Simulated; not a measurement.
# Sn2S2Ni3, r2SCAN +U: a self-consistent calculation at fixed positions

Program: an electronic-structure code (development build), plane waves with its own PAW datasets. The cell is strained, with displaced atoms. It was generated, and needn't be a real material.

## Input

Lengths are in Å, energies in eV and positions fractional. Keys for the starting density, mixing and convergence are left out.

```yaml
crystal:
  lattice:
    - [5.329727, 0.013825, -0.000951]
    - [2.621953, 4.642641, 0.001412]
    - [2.613079, 1.532434, 4.380848]
  atoms:
    - { symbol: Sn, position: [0.527229, 0.503952, 0.474511] }
    - { symbol: S, position: [0.182254, 0.188823, 0.209886] }
    - { symbol: S, position: [0.779205, 0.745186, 0.80978] }
    - { symbol: Sn, position: [0.007258, 0.986448, 0.988134] }
    - { symbol: Ni, position: [0.002344, 0.488695, 0.506679], spin: 2.0 }
    - { symbol: Ni, position: [0.520762, 0.98559, 0.502121], spin: 2.0 }
    - { symbol: Ni, position: [0.46613, 0.484793, 0.026052], spin: 2.0 }
kpoints:
  mp_grid: { grid: [4, 4, 4], shift: [0.0, 0.0, 0.5] }
magnetization:
  spin_polarized: true
scf:
  occupations: { method: fermi_dirac, width: 0.029 }
hamiltonian:
  pseudopotentials: { kind: paw }
  xc: r2scan
  hubbard:
    projectors: all-electron-ortho-atomic
    sites: [{ species: Ni, l: d, u_eff: 6.15 }]
basis:
  ecutwfc: 500
```

## Result

- Free energy: -31419.9092 eV per cell, -4488.5585 eV per atom (its zero depends on the PAW datasets)
- Energy extrapolated to zero smearing: -31419.9075 eV per cell
- Valence electrons: 94
- k-points at the start of the run: 32
- Spin: collinear
- Total spin moment of the cell: about 1.9 μB

Electrons near each atom are the smooth valence density's integral over a sphere (radii in Å: Sn 1.40, S 1.32, Ni 1.38). The spheres may overlap, only waves up to 11 Å⁻¹ are summed, and the values aren't ionic charges. The spin moments are the program's own, from other spheres that don't overlap.

| Atom | Electrons | Spin moment, μB |
|---|---|---|
| Sn 1 | 12.24 | 0.04 |
| S 2 | 5.50 | -0.08 |
| S 3 | 5.71 | -0.09 |
| Sn 4 | 12.36 | -0.06 |
| Ni 5 | 18.05 | 0.77 |
| Ni 6 | 17.94 | 0.81 |
| Ni 7 | 18.02 | 0.77 |

Long-wave Fourier components of the smooth valence density, as the integral over the cell of the density times exp(-iG·r), in electrons:

| h k l | d, Å | Re | Im |
|---|---|---|---|
| 0 0 1 | 4.381 | -13.2 | -2.70 |
| 1 0 0 | 4.378 | -12.5 | 0.10 |
| 0 1 0 | 4.377 | -14.2 | 0.27 |
| 1 1 1 | 4.335 | 41.0 | 1.66 |
| 1 1 0 | 3.789 | -2.56 | 0.81 |
| 0 1 1 | 3.781 | -2.08 | 2.21 |
| 1 0 1 | 3.777 | -1.65 | -2.22 |
| 1 0 -1 | 2.687 | 6.28 | -9.14 |
| 0 1 -1 | 2.686 | 6.08 | -3.35 |
| 1 -1 0 | 2.681 | 6.06 | 3.08 |
| 1 2 1 | 2.666 | 3.92 | -1.54 |
| 2 1 1 | 2.665 | 4.22 | -2.38 |
| 1 1 2 | 2.663 | 3.28 | 3.62 |
| 1 1 -1 | 2.292 | 34.4 | 8.37 |

This state isn't known to be the ground state.
